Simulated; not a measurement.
# C2Cl2O3Pb2, r2SCAN: a self-consistent calculation at fixed positions

Program: an electronic-structure code (development build), plane waves with its own PAW datasets. The cell is a crystal's, with a point defect. It was generated, and needn't be a real material.

## Input

Lengths are in Å, energies in eV and positions fractional. Keys for the starting density, mixing and convergence are left out.

```yaml
crystal:
  lattice:
    - [3.040826, 3.010756, 0.001502]
    - [3.038434, -3.008336, -0.005216]
    - [0.884953, -0.010385, -9.611169]
  atoms:
    - { symbol: C, position: [0.63604, 0.370113, 0.502691] }
    - { symbol: C, position: [0.396042, 0.624051, 0.510177] }
    - { symbol: Cl, position: [0.30617, 0.297709, 0.875895] }
    - { symbol: Cl, position: [0.713556, 0.724694, 0.123318] }
    - { symbol: O, position: [0.76281, 0.364288, 0.621993] }
    - { symbol: O, position: [0.67437, 0.196855, 0.371402] }
    - { symbol: O, position: [0.218502, 0.670116, 0.387105] }
    - { symbol: Pb, position: [0.790733, 0.800989, 0.781425] }
    - { symbol: Pb, position: [0.243992, 0.248456, 0.216974] }
kpoints:
  mp_grid: { grid: [4, 4, 2], shift: [0.5, 0.0, 0.5] }
magnetization:
  spin_polarized: false
scf:
  occupations: { method: fermi_dirac }
  lower_state_search: "off"
hamiltonian:
  pseudopotentials: { kind: paw }
  xc: r2scan
total_charge: -2
basis:
  ecutwfc: 500
```

## Result

- Free energy: -28202.7177 eV per cell, -3133.6353 eV per atom (its zero depends on the PAW datasets)
- Energy extrapolated to zero smearing: -28202.6656 eV per cell
- Valence electrons: 70
- k-points at the start of the run: 16
- Spin: not polarised

Electrons near each atom are the smooth valence density's integral over a sphere (radii in Å: C 1.06, Cl 1.28, O 0.95, Pb 1.40). The spheres may overlap, only waves up to 11 Å⁻¹ are summed, and the values aren't ionic charges.

| Atom | Electrons |
|---|---|
| C 1 | 4.82 |
| C 2 | 4.12 |
| Cl 3 | 6.27 |
| Cl 4 | 6.28 |
| O 5 | 5.93 |
| O 6 | 5.69 |
| O 7 | 5.73 |
| Pb 8 | 11.87 |
| Pb 9 | 11.87 |

Long-wave Fourier components of the smooth valence density, as its integral over the cell times exp(-iG·r), in electrons:

| h k l | d, Å | Re | Im |
|---|---|---|---|
| 0 0 1 | 9.611 | -5.82 | -3.64 |
| 0 0 2 | 4.805 | -12.0 | 4.60 |
| 1 0 0 | 4.270 | -5.32 | 4.81 |
| 0 1 0 | 4.266 | -7.44 | -4.40 |
| 0 1 1 | 3.999 | -3.33 | 2.73 |
| 1 0 1 | 3.998 | -11.7 | -0.66 |
| 1 0 -1 | 3.814 | 17.8 | -5.85 |
| 0 1 -1 | 3.806 | 15.1 | 2.26 |
| 0 1 2 | 3.301 | -7.93 | 4.30 |
| 1 0 2 | 3.298 | 0.52 | -1.26 |
| 0 0 3 | 3.204 | -9.81 | -3.01 |
| 1 0 -2 | 3.096 | -10.8 | 0.75 |
| 0 1 -2 | 3.090 | -4.23 | -1.95 |
| 1 1 0 | 3.027 | -6.00 | 7.04 |

This state isn't known to be the ground state.
